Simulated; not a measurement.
# Mn2S4Cs4, PBE: a self-consistent calculation at fixed positions

Program: an electronic-structure code (development build), plane waves with its own PAW datasets. The cell matches entry 1539893 of the Crystallography Open Database, at 1.014 times its volume per atom.

## Input

Lengths are in Å, energies in eV and positions fractional. Keys for the starting density, mixing and convergence are left out.

```yaml
crystal:
  lattice:
    - [0.0, 0.0, 6.44461]
    - [7.625218, 0.0, 0.0]
    - [3.812609, 6.923384, -3.222305]
  atoms:
    - { symbol: Mn, position: [0.25, 0.0, 0.0] }
    - { symbol: Mn, position: [0.75, 0.0, 0.0] }
    - { symbol: S, position: [0.9047, 0.2732, 0.8094] }
    - { symbol: S, position: [0.0953, 0.7268, 0.1906] }
    - { symbol: S, position: [0.5953, 0.0826, 0.1906] }
    - { symbol: S, position: [0.4047, 0.9174, 0.8094] }
    - { symbol: Cs, position: [0.1504, 0.1924, 0.3008] }
    - { symbol: Cs, position: [0.8496, 0.8076, 0.6992] }
    - { symbol: Cs, position: [0.3496, 0.4932, 0.6992] }
    - { symbol: Cs, position: [0.6504, 0.5068, 0.3008] }
kpoints:
  mp_grid: { grid: [3, 3, 3], shift: [0.0, 0.0, 0.5] }
magnetization:
  spin_polarized: false
scf:
  occupations: { method: fermi_dirac }
  lower_state_search: "off"
hamiltonian:
  pseudopotentials: { kind: paw }
  xc: pbe
basis:
  ecutwfc: 420
```

## Result

- Free energy: -34094.3629 eV per cell, -3409.4363 eV per atom (its zero depends on the PAW datasets)
- Energy extrapolated to zero smearing: -34094.1246 eV per cell
- Valence electrons: 90
- k-points at the start of the run: 8
- Spin: not polarised

Electrons near each atom are the smooth valence density's integral over a sphere (radii in Å: Mn 1.40, S 1.32, Cs 1.40). The spheres may overlap, only waves up to 11 Å⁻¹ are summed, and the values aren't ionic charges.

| Atom | Electrons |
|---|---|
| Mn 1 | 14.18 |
| Mn 2 | 14.18 |
| S 3 | 5.24 |
| S 4 | 5.24 |
| S 5 | 5.24 |
| S 6 | 5.24 |
| Cs 7 | 6.69 |
| Cs 8 | 6.69 |
| Cs 9 | 6.69 |
| Cs 10 | 6.69 |

Long-wave Fourier components of the smooth valence density, as its integral over the cell times exp(-iG·r), in electrons:

| h k l | d, Å | Re | Im |
|---|---|---|---|
| 0 0 1 | 6.923 | 26.6 | 0.00 |
| 0 1 0 | 6.679 | 26.2 | 0.00 |
| 0 1 1 | 6.679 | 26.2 | 0.00 |
| 1 1 1 | 4.012 | -1.68 | 0.00 |
| 1 1 -1 | 4.012 | 1.68 | 0.00 |
| 1 -1 0 | 4.012 | 1.68 | 0.00 |
| 1 -1 -2 | 4.012 | -1.68 | 0.00 |
| 0 1 2 | 3.949 | 31.7 | 0.00 |
| 0 1 -1 | 3.949 | 31.7 | 0.00 |
| 0 2 1 | 3.813 | 7.15 | 0.00 |
| 0 0 2 | 3.462 | 0.12 | 0.00 |
| 0 2 0 | 3.340 | 20.7 | 0.00 |
| 0 2 2 | 3.340 | 20.7 | 0.00 |
| 2 0 -1 | 3.222 | 4.03 | 0.00 |

This state isn't known to be the ground state.
